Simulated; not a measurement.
# S4Th2, r2SCAN: a self-consistent calculation at fixed positions

Program: an electronic-structure code (development build), plane waves with its own PAW datasets. The cell is a known structure type with other elements put in, then strained and with its atoms displaced. It was generated, and needn't be a real material.

## Input

Lengths are in Å, energies in eV and positions fractional. Keys for the starting density, mixing and convergence are left out.

```yaml
crystal:
  lattice:
    - [4.131781, -0.004138, 0.004559]
    - [-0.004138, 4.153781, -0.009063]
    - [0.009437, -0.01876, 8.561093]
  atoms:
    - { symbol: S, position: [0.003568, 0.977877, 0.009572] }
    - { symbol: S, position: [0.520805, 0.534489, 0.990328] }
    - { symbol: S, position: [0.517871, 0.008673, 0.658304] }
    - { symbol: S, position: [0.040698, 0.553019, 0.36834] }
    - { symbol: Th, position: [0.491152, 0.035026, 0.271476] }
    - { symbol: Th, position: [0.026951, 0.521508, 0.730352] }
kpoints:
  mp_grid: { grid: [4, 4, 2], shift: [0.0, 0.5, 0.5] }
magnetization:
  spin_polarized: false
scf:
  occupations: { method: fermi_dirac }
  lower_state_search: "off"
hamiltonian:
  pseudopotentials: { kind: paw }
  xc: r2scan
basis:
  ecutwfc: 500
```

## Result

- Free energy: -30123.0365 eV per cell, -5020.5061 eV per atom (its zero depends on the PAW datasets)
- Energy extrapolated to zero smearing: -30122.9771 eV per cell
- Valence electrons: 48
- k-points at the start of the run: 16
- Spin: not polarised

Electrons near each atom are the smooth valence density's integral over a sphere (radii in Å: S 1.32, Th 1.40). The spheres may overlap, only waves up to 11 Å⁻¹ are summed, and the values aren't ionic charges.

| Atom | Electrons |
|---|---|
| S 1 | 5.25 |
| S 2 | 5.25 |
| S 3 | 5.38 |
| S 4 | 5.38 |
| Th 5 | 8.38 |
| Th 6 | 8.39 |

Long-wave Fourier components of the smooth valence density, as its integral over the cell times exp(-iG·r), in electrons:

| h k l | d, Å | Re | Im |
|---|---|---|---|
| 0 0 1 | 8.561 | 1.72 | 0.59 |
| 0 0 2 | 4.280 | -6.35 | 0.47 |
| 0 1 0 | 4.154 | 0.17 | 1.98 |
| 1 0 0 | 4.132 | -0.15 | -1.58 |
| 0 1 -1 | 3.744 | 1.23 | 6.14 |
| 0 1 1 | 3.731 | -0.55 | -4.93 |
| 1 0 1 | 3.724 | -0.77 | 5.58 |
| 1 0 -1 | 3.718 | 0.15 | -3.69 |
| 0 1 -2 | 2.987 | -0.07 | 4.88 |
| 1 0 2 | 2.976 | 1.70 | 3.45 |
| 0 1 2 | 2.974 | -1.43 | -2.54 |
| 1 0 -2 | 2.970 | 0.08 | -1.40 |
| 1 -1 0 | 2.932 | -7.16 | -1.10 |
| 1 1 0 | 2.926 | -6.67 | 2.94 |

This state isn't known to be the ground state.
